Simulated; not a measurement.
# Sc5F15, PBE: a self-consistent calculation at fixed positions

Program: an electronic-structure code (development build), plane waves with its own PAW datasets. The cell is a slab in vacuum. It was generated, and needn't be a real material.

## Input

Lengths are in Å, energies in eV and positions fractional. Keys for the starting density, mixing and convergence are left out.

```yaml
crystal:
  lattice:
    - [4.005606, 0.0, 0.0]
    - [-0.129412, -4.119851, 0.0]
    - [0.0, 0.0, 29.589897]
  atoms:
    - { symbol: Sc, position: [0.969271, 0.988758, 0.102076] }
    - { symbol: Sc, position: [0.923305, 0.023746, 0.244701] }
    - { symbol: Sc, position: [0.841072, 0.98589, 0.383061] }
    - { symbol: Sc, position: [0.815193, 0.028761, 0.529281] }
    - { symbol: Sc, position: [0.741386, 0.966972, 0.669729] }
    - { symbol: F, position: [0.001878, 0.003259, 0.032163] }
    - { symbol: F, position: [0.959549, 0.006959, 0.178008] }
    - { symbol: F, position: [0.87703, 0.972238, 0.316934] }
    - { symbol: F, position: [0.820285, 0.964723, 0.461406] }
    - { symbol: F, position: [0.737064, 0.978076, 0.59649] }
    - { symbol: F, position: [0.952445, 0.500621, 0.107186] }
    - { symbol: F, position: [0.931642, 0.499593, 0.24416] }
    - { symbol: F, position: [0.810242, 0.46376, 0.393212] }
    - { symbol: F, position: [0.801324, 0.488883, 0.526424] }
    - { symbol: F, position: [0.734333, 0.489301, 0.666317] }
    - { symbol: F, position: [0.45209, 0.992008, 0.10666] }
    - { symbol: F, position: [0.41054, 0.975033, 0.247424] }
    - { symbol: F, position: [0.36072, 0.022845, 0.385218] }
    - { symbol: F, position: [0.303744, 0.964629, 0.526638] }
    - { symbol: F, position: [0.244538, 0.9456, 0.668136] }
kpoints:
  mp_grid: { grid: [5, 5, 1], shift: [0.5, 0.0, 0.0] }
magnetization:
  spin_polarized: false
scf:
  occupations: { method: fermi_dirac }
  lower_state_search: "off"
hamiltonian:
  pseudopotentials: { kind: paw }
  xc: pbe
basis:
  ecutwfc: 420
```

## Result

- Free energy: -22837.5805 eV per cell, -1141.8790 eV per atom (its zero depends on the PAW datasets)
- Energy extrapolated to zero smearing: -22837.4921 eV per cell
- Valence electrons: 160
- k-points at the start of the run: 13
- Spin: not polarised

Electrons near each atom are the smooth valence density's integral over a sphere (radii in Å: Sc 1.40, F 0.96). The spheres may overlap, only waves up to 11 Å⁻¹ are summed, and the values aren't ionic charges.

| Atom | Electrons |
|---|---|
| Sc 1 | 9.87 |
| Sc 2 | 10.02 |
| Sc 3 | 9.94 |
| Sc 4 | 10.14 |
| Sc 5 | 9.82 |
| F 6 | 6.56 |
| F 7 | 6.71 |
| F 8 | 6.73 |
| F 9 | 6.70 |
| F 10 | 6.70 |
| F 11 | 6.72 |
| F 12 | 6.73 |
| F 13 | 6.72 |
| F 14 | 6.74 |
| F 15 | 6.72 |
| F 16 | 6.75 |
| F 17 | 6.75 |
| F 18 | 6.75 |
| F 19 | 6.75 |
| F 20 | 6.74 |

Long-wave Fourier components of the smooth valence density, as its integral over the cell times exp(-iG·r), in electrons:

| h k l | d, Å | Re | Im |
|---|---|---|---|
| 0 0 1 | 29.590 | -40.5 | -42.3 |
| 0 0 2 | 14.795 | 1.97 | -36.5 |
| 0 0 3 | 9.863 | 6.37 | -5.12 |
| 0 0 4 | 7.397 | -11.1 | -0.04 |
| 0 0 5 | 5.918 | -17.5 | -14.9 |
| 0 0 6 | 4.932 | -3.78 | -22.1 |
| 0 0 7 | 4.227 | -21.1 | 65.8 |
| 0 1 0 | 4.120 | 67.9 | 4.79 |
| 0 1 1 | 4.080 | -17.3 | -22.0 |
| 0 1 -1 | 4.080 | -11.7 | 18.1 |
| 1 0 0 | 4.004 | 37.6 | 43.3 |
| 0 1 2 | 3.969 | 7.26 | -15.0 |
| 0 1 -2 | 3.969 | -0.82 | 12.6 |
| 1 0 1 | 3.967 | 10.3 | -51.0 |

This state isn't known to be the ground state.
